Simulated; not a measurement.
# CuF3Rb, r2SCAN +U: a self-consistent calculation at fixed positions

Program: an electronic-structure code (development build), plane waves with its own PAW datasets. The cell is a known structure type with other elements put in, at an estimated volume. It was generated, and needn't be a real material.

## Input

Lengths are in Å, energies in eV and positions fractional. Keys for the starting density, mixing and convergence are left out.

```yaml
crystal:
  lattice:
    - [4.16835061, 0.0, 0.0]
    - [0.0, 4.16835061, 0.0]
    - [0.0, 0.0, 4.16835061]
  atoms:
    - { symbol: Cu, position: [0.0, 0.0, 0.0], spin: 1.0 }
    - { symbol: F, position: [0.5, 0.0, 0.0] }
    - { symbol: F, position: [0.0, 0.5, 0.0] }
    - { symbol: F, position: [0.0, 0.0, 0.5] }
    - { symbol: Rb, position: [0.5, 0.5, 0.5] }
kpoints:
  mp_grid: { grid: [4, 4, 4], shift: [0.0, 0.0, 0.0] }
magnetization:
  spin_polarized: true
scf:
  occupations: { method: fermi_dirac }
hamiltonian:
  pseudopotentials: { kind: paw }
  xc: r2scan
  hubbard:
    projectors: all-electron-ortho-atomic
    sites: [{ species: Cu, l: d, u_eff: 5.42 }]
basis:
  ecutwfc: 500
```

## Result

- Free energy: -12340.6968 eV per cell, -2468.1394 eV per atom (its zero depends on the PAW datasets)
- Energy extrapolated to zero smearing: -12340.6968 eV per cell
- Valence electrons: 49
- k-points at the start of the run: 36 (the crystal's symmetry wasn't imposed)
- Spin: collinear
- Total spin moment of the cell: about 1.0 μB

Electrons near each atom are the smooth valence density's integral over a sphere (radii in Å: Cu 1.40, F 0.96, Rb 1.40). The spheres may overlap, only waves up to 11 Å⁻¹ are summed, and the values aren't ionic charges. The spin moments are the program's own, from other spheres that don't overlap.

| Atom | Electrons | Spin moment, μB |
|---|---|---|
| Cu 1 | 18.25 | 0.89 |
| F 2 | 6.74 | 0.01 |
| F 3 | 6.73 | 0.06 |
| F 4 | 6.74 | 0.01 |
| Rb 5 | 7.41 | 0.00 |

Eigenvalues of the Hubbard occupation matrices (spin up; spin down):

- Cu 1 3d: 0.99 0.99 0.99 1.00 1.00; 0.12 0.99 1.00 1.00 1.00

Long-wave Fourier components of the smooth valence density, as its integral over the cell times exp(-iG·r), in electrons:

| h k l | d, Å | Re | Im |
|---|---|---|---|
| 0 0 1 | 4.168 | 16.4 | 0.00 |
| 0 1 0 | 4.168 | 16.5 | 0.00 |
| 1 0 0 | 4.168 | 16.4 | 0.00 |
| 0 1 1 | 2.947 | 12.8 | 0.00 |
| 0 1 -1 | 2.947 | 12.8 | 0.00 |
| 1 0 1 | 2.947 | 12.7 | 0.00 |
| 1 0 -1 | 2.947 | 12.7 | 0.00 |
| 1 1 0 | 2.947 | 12.8 | 0.00 |
| 1 -1 0 | 2.947 | 12.8 | 0.00 |
| 1 1 1 | 2.407 | -4.41 | 0.00 |
| 1 1 -1 | 2.407 | -4.41 | 0.00 |
| 1 -1 1 | 2.407 | -4.41 | 0.00 |
| 1 -1 -1 | 2.407 | -4.41 | 0.00 |
| 0 0 2 | 2.084 | 26.3 | 0.00 |

This state isn't known to be the ground state.
